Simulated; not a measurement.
# Ag2AsKH4, HSE06: a self-consistent calculation at fixed positions

Program: an electronic-structure code (development build), plane waves with its own PAW datasets. The cell is a known structure type with other elements put in, at an estimated volume. It was generated, and needn't be a real material.

## Input

Lengths are in Å, energies in eV and positions fractional. Keys for the starting density, mixing and convergence are left out.

```yaml
crystal:
  lattice:
    - [-2.918381, 2.918381, 3.50089]
    - [2.918381, -2.918381, 3.50089]
    - [2.918381, 2.918381, -3.50089]
  atoms:
    - { symbol: Ag, position: [0.25, 0.75, 0.5] }
    - { symbol: Ag, position: [0.75, 0.25, 0.5] }
    - { symbol: As, position: [0.0, 0.0, 0.0] }
    - { symbol: K, position: [0.5, 0.5, 0.0] }
    - { symbol: H, position: [0.0315, 0.6965, 0.0] }
    - { symbol: H, position: [0.3035, 0.3035, 0.335] }
    - { symbol: H, position: [0.6965, 0.0315, 0.0] }
    - { symbol: H, position: [0.9685, 0.9685, 0.665] }
kpoints:
  mp_grid: { grid: [2, 2, 3], shift: [0, 0, 0] }
magnetization:
  spin_polarized: false
scf:
  occupations: { method: fermi_dirac, width: 0.1334 }
hamiltonian:
  pseudopotentials: { kind: paw }
  xc: hse06
basis:
  ecutwfc: 420
```

## Result

The hybrid ran on the mesh above. Its free energy and density were then corrected to a 4×4×4 mesh, by adding the change that a PBE run showed between the two meshes.

- Free energy: -21642.8549 eV per cell, -2705.3569 eV per atom (its zero depends on the PAW datasets)
- Valence electrons: 66
- k-points at the start of the run: 6
- Spin: not polarised

Electrons near each atom are the smooth valence density's integral over a sphere (radii in Å: Ag 1.40, As 1.40, K 1.40, H 0.66). The spheres may overlap, only waves up to 11 Å⁻¹ are summed, and the values aren't ionic charges.

| Atom | Electrons |
|---|---|
| Ag 1 | 17.98 |
| Ag 2 | 17.98 |
| As 3 | 14.21 |
| K 4 | 7.87 |
| H 5 | 0.61 |
| H 6 | 0.61 |
| H 7 | 0.61 |
| H 8 | 0.61 |

Long-wave Fourier components of the smooth valence density, as its integral over the cell times exp(-iG·r), in electrons:

| h k l | d, Å | Re | Im |
|---|---|---|---|
| 0 1 0 | 4.483 | 6.61 | 0.00 |
| 0 1 -1 | 4.483 | 6.60 | 0.00 |
| 1 0 0 | 4.483 | 6.61 | 0.00 |
| 1 0 -1 | 4.483 | 6.60 | 0.00 |
| 0 0 1 | 4.127 | -11.5 | 0.00 |
| 1 -1 0 | 4.127 | -11.5 | 0.00 |
| 1 1 -1 | 3.501 | -11.8 | 0.00 |
| 1 -1 1 | 2.918 | 38.3 | 0.00 |
| 1 -1 -1 | 2.918 | 38.3 | 0.00 |
| 2 0 -1 | 2.670 | 36.7 | -1.74 |
| 0 2 -1 | 2.670 | 36.7 | -1.74 |
| 1 1 0 | 2.670 | 36.7 | 1.73 |
| 1 1 -2 | 2.670 | 36.7 | 1.73 |
| 2 -1 -1 | 2.446 | 4.22 | -1.23 |

This state isn't known to be the ground state.
